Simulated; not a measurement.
# S2KPd2, a composed functional: a self-consistent calculation at fixed positions

Program: an electronic-structure code (development build), plane waves with its own PAW datasets. The cell is a known structure type with other elements put in, at an estimated volume. It was generated, and needn't be a real material.

## Input

Lengths are in Å, energies in eV and positions fractional. Keys for the starting density, mixing and convergence are left out.

```yaml
crystal:
  lattice:
    - [0.0, 3.882764, 0.0]
    - [3.882764, 0.0, 0.0]
    - [1.941382, 1.941382, -6.569768]
  atoms:
    - { symbol: S, position: [0.36, 0.36, 0.28] }
    - { symbol: S, position: [0.64, 0.64, 0.72] }
    - { symbol: K, position: [0.0, 0.0, 0.0] }
    - { symbol: Pd, position: [0.75, 0.25, 0.5], spin: 1.0 }
    - { symbol: Pd, position: [0.25, 0.75, 0.5], spin: 1.0 }
kpoints:
  mp_grid: { grid: [5, 5, 3], shift: [0, 0, 0] }
magnetization:
  spin_polarized: true
scf:
  occupations: { method: fermi_dirac }
hamiltonian:
  pseudopotentials: { kind: paw }
  xc:
    exchange: pbe
    correlation: pbe
    exx: { coeff: 0.431, omega: 0.161 }
basis:
  ecutwfc: 420
```

## Result

- Free energy: -17301.7311 eV per cell, -3460.3462 eV per atom (its zero depends on the PAW datasets)
- Energy extrapolated to zero smearing: -17301.7155 eV per cell
- Valence electrons: 57
- k-points at the start of the run: 24
- Spin: collinear
- Total spin moment of the cell: about 3.0 μB

Electrons near each atom are the smooth valence density's integral over a sphere (radii in Å: S 1.32, K 1.40, Pd 1.40). The spheres may overlap, only waves up to 11 Å⁻¹ are summed, and the values aren't ionic charges. The spin moments are the program's own, from other spheres that don't overlap.

| Atom | Electrons | Spin moment, μB |
|---|---|---|
| S 1 | 5.47 | 0.50 |
| S 2 | 5.47 | 0.50 |
| K 3 | 7.83 | 0.02 |
| Pd 4 | 17.52 | 0.87 |
| Pd 5 | 17.52 | 0.87 |

Long-wave Fourier components of the smooth valence density, as its integral over the cell times exp(-iG·r), in electrons:

| h k l | d, Å | Re | Im |
|---|---|---|---|
| 0 0 1 | 6.570 | -26.8 | 0.00 |
| 0 1 0 | 3.724 | 1.42 | 0.00 |
| 0 1 1 | 3.724 | 1.42 | 0.00 |
| 1 0 0 | 3.724 | 1.42 | 0.00 |
| 1 0 1 | 3.724 | 1.42 | 0.00 |
| 0 0 2 | 3.285 | 24.6 | 0.00 |
| 0 1 2 | 2.905 | 9.10 | 0.00 |
| 0 1 -1 | 2.905 | 9.10 | 0.00 |
| 1 0 2 | 2.905 | 9.10 | 0.00 |
| 1 0 -1 | 2.905 | 9.10 | 0.00 |
| 1 1 1 | 2.745 | -12.6 | 0.00 |
| 1 -1 0 | 2.745 | -12.6 | 0.00 |
| 1 1 0 | 2.533 | 23.6 | 0.00 |
| 1 1 2 | 2.533 | 23.6 | 0.00 |

This state isn't known to be the ground state.
